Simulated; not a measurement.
# H4Na2Pt, r2SCAN: a self-consistent calculation at fixed positions

Program: an electronic-structure code (development build), plane waves with its own PAW datasets. The cell is a crystal's, with a point defect. It was generated, and needn't be a real material.

## Input

Lengths are in Å, energies in eV and positions fractional. Keys for the starting density, mixing and convergence are left out.

```yaml
crystal:
  lattice:
    - [-2.622532, 2.618011, 3.381209]
    - [2.614161, -2.618153, 3.374831]
    - [2.635352, 2.630972, -3.381319]
  atoms:
    - { symbol: H, position: [0.197296, 0.206938, 0.437059] }
    - { symbol: H, position: [0.206915, 0.785859, 0.991127] }
    - { symbol: H, position: [0.786462, 0.75446, 0.566818] }
    - { symbol: H, position: [0.778375, 0.185877, 0.960779] }
    - { symbol: Na, position: [0.001789, 0.001748, 0.99172] }
    - { symbol: Na, position: [0.754786, 0.264113, 0.540694] }
    - { symbol: Pt, position: [0.252535, 0.762745, 0.514336] }
kpoints:
  mp_grid: { grid: [4, 4, 5], shift: [0.5, 0.0, 0.5] }
magnetization:
  spin_polarized: false
scf:
  occupations: { method: fermi_dirac }
  lower_state_search: "off"
hamiltonian:
  pseudopotentials: { kind: paw }
  xc: r2scan
basis:
  ecutwfc: 500
```

## Result

- Free energy: -15570.9582 eV per cell, -2224.4226 eV per atom (its zero depends on the PAW datasets)
- Energy extrapolated to zero smearing: -15570.9341 eV per cell
- Valence electrons: 40
- k-points at the start of the run: 40
- Spin: not polarised

Electrons near each atom are the smooth valence density's integral over a sphere (radii in Å: H 0.66, Na 1.40, Pt 1.40). The spheres may overlap, only waves up to 11 Å⁻¹ are summed, and the values aren't ionic charges.

| Atom | Electrons |
|---|---|
| H 1 | 0.57 |
| H 2 | 0.57 |
| H 3 | 0.57 |
| H 4 | 0.59 |
| Na 5 | 9.21 |
| Na 6 | 8.22 |
| Pt 7 | 16.51 |

Long-wave Fourier components of the smooth valence density, as the integral over the cell of the density times exp(-iG·r), in electrons:

| h k l | d, Å | Re | Im |
|---|---|---|---|
| 1 0 -1 | 4.150 | 8.73 | 5.93 |
| 0 1 -1 | 4.145 | 7.03 | -6.80 |
| 1 0 0 | 4.145 | 8.20 | -6.31 |
| 0 1 0 | 4.140 | 8.57 | 6.23 |
| 0 0 1 | 3.721 | -12.4 | 3.61 |
| 1 -1 0 | 3.703 | -12.5 | -1.30 |
| 1 1 -1 | 3.378 | -8.76 | -1.12 |
| 1 -1 -1 | 2.625 | 19.3 | 3.36 |
| 1 -1 1 | 2.624 | 19.6 | -1.20 |
| 1 1 -2 | 2.503 | 20.8 | 1.91 |
| 1 1 0 | 2.499 | 21.2 | -1.75 |
| 2 0 -1 | 2.498 | 21.1 | 1.44 |
| 0 2 -1 | 2.493 | 21.2 | -0.33 |
| 1 0 -2 | 2.223 | 4.12 | -3.15 |

This state isn't known to be the ground state.
